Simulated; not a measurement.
# Tb2Ru2As2O2, PBE: a self-consistent calculation at fixed positions

Program: an electronic-structure code (development build), plane waves with its own PAW datasets. The cell is strained, with displaced atoms. It was generated, and needn't be a real material.

## Input

Lengths are in Å, energies in eV and positions fractional. Keys for the starting density, mixing and convergence are left out.

```yaml
crystal:
  lattice:
    - [3.950515, 0.030191, -0.105374]
    - [0.030191, 3.923815, -0.012536]
    - [-0.211277, -0.025134, 7.809526]
  atoms:
    - { symbol: Tb, position: [0.255803, 0.270409, 0.122131] }
    - { symbol: Tb, position: [0.746303, 0.773522, 0.859323] }
    - { symbol: Ru, position: [0.71826, 0.232424, 0.490042] }
    - { symbol: Ru, position: [0.268357, 0.758746, 0.493521] }
    - { symbol: As, position: [0.275401, 0.272476, 0.654989] }
    - { symbol: As, position: [0.755836, 0.764758, 0.354616] }
    - { symbol: O, position: [0.70576, 0.216835, 0.016952] }
    - { symbol: O, position: [0.254918, 0.748458, 0.008529] }
kpoints:
  mp_grid: { grid: [5, 5, 3], shift: [0.0, 0.5, 0.0] }
magnetization:
  spin_polarized: false
scf:
  occupations: { method: fermi_dirac }
  lower_state_search: "off"
hamiltonian:
  pseudopotentials: { kind: paw }
  xc: pbe
basis:
  ecutwfc: 420
```

## Result

- Free energy: -42488.2851 eV per cell, -5311.0356 eV per atom (its zero depends on the PAW datasets)
- Energy extrapolated to zero smearing: -42487.5675 eV per cell
- Valence electrons: 112
- k-points at the start of the run: 38
- Spin: not polarised

Electrons near each atom are the smooth valence density's integral over a sphere (radii in Å: Tb 1.40, Ru 1.40, As 1.40, O 0.95). The spheres may overlap, only waves up to 11 Å⁻¹ are summed, and the values aren't ionic charges.

| Atom | Electrons |
|---|---|
| Tb 1 | 17.30 |
| Tb 2 | 17.03 |
| Ru 3 | 15.95 |
| Ru 4 | 15.88 |
| As 5 | 14.84 |
| As 6 | 15.24 |
| O 7 | 5.77 |
| O 8 | 5.75 |

Long-wave Fourier components of the smooth valence density, as its integral over the cell times exp(-iG·r), in electrons:

| h k l | d, Å | Re | Im |
|---|---|---|---|
| 0 0 1 | 7.801 | -10.9 | -0.59 |
| 1 0 0 | 3.946 | -7.59 | -0.24 |
| 0 1 0 | 3.923 | 2.69 | 0.18 |
| 0 0 2 | 3.901 | 24.1 | 0.94 |
| 1 0 -1 | 3.600 | 3.11 | -0.45 |
| 0 1 -1 | 3.513 | 1.04 | -1.98 |
| 0 1 1 | 3.497 | -2.23 | -1.29 |
| 1 0 1 | 3.447 | 1.35 | -3.11 |
| 1 0 -2 | 2.852 | 36.8 | -3.78 |
| 1 1 0 | 2.803 | -14.7 | 10.5 |
| 0 1 -2 | 2.774 | 41.7 | -6.24 |
| 1 -1 0 | 2.761 | 14.1 | 2.85 |
| 0 1 2 | 2.758 | -37.0 | 3.84 |
| 1 0 2 | 2.703 | -42.2 | -0.03 |

This state isn't known to be the ground state.
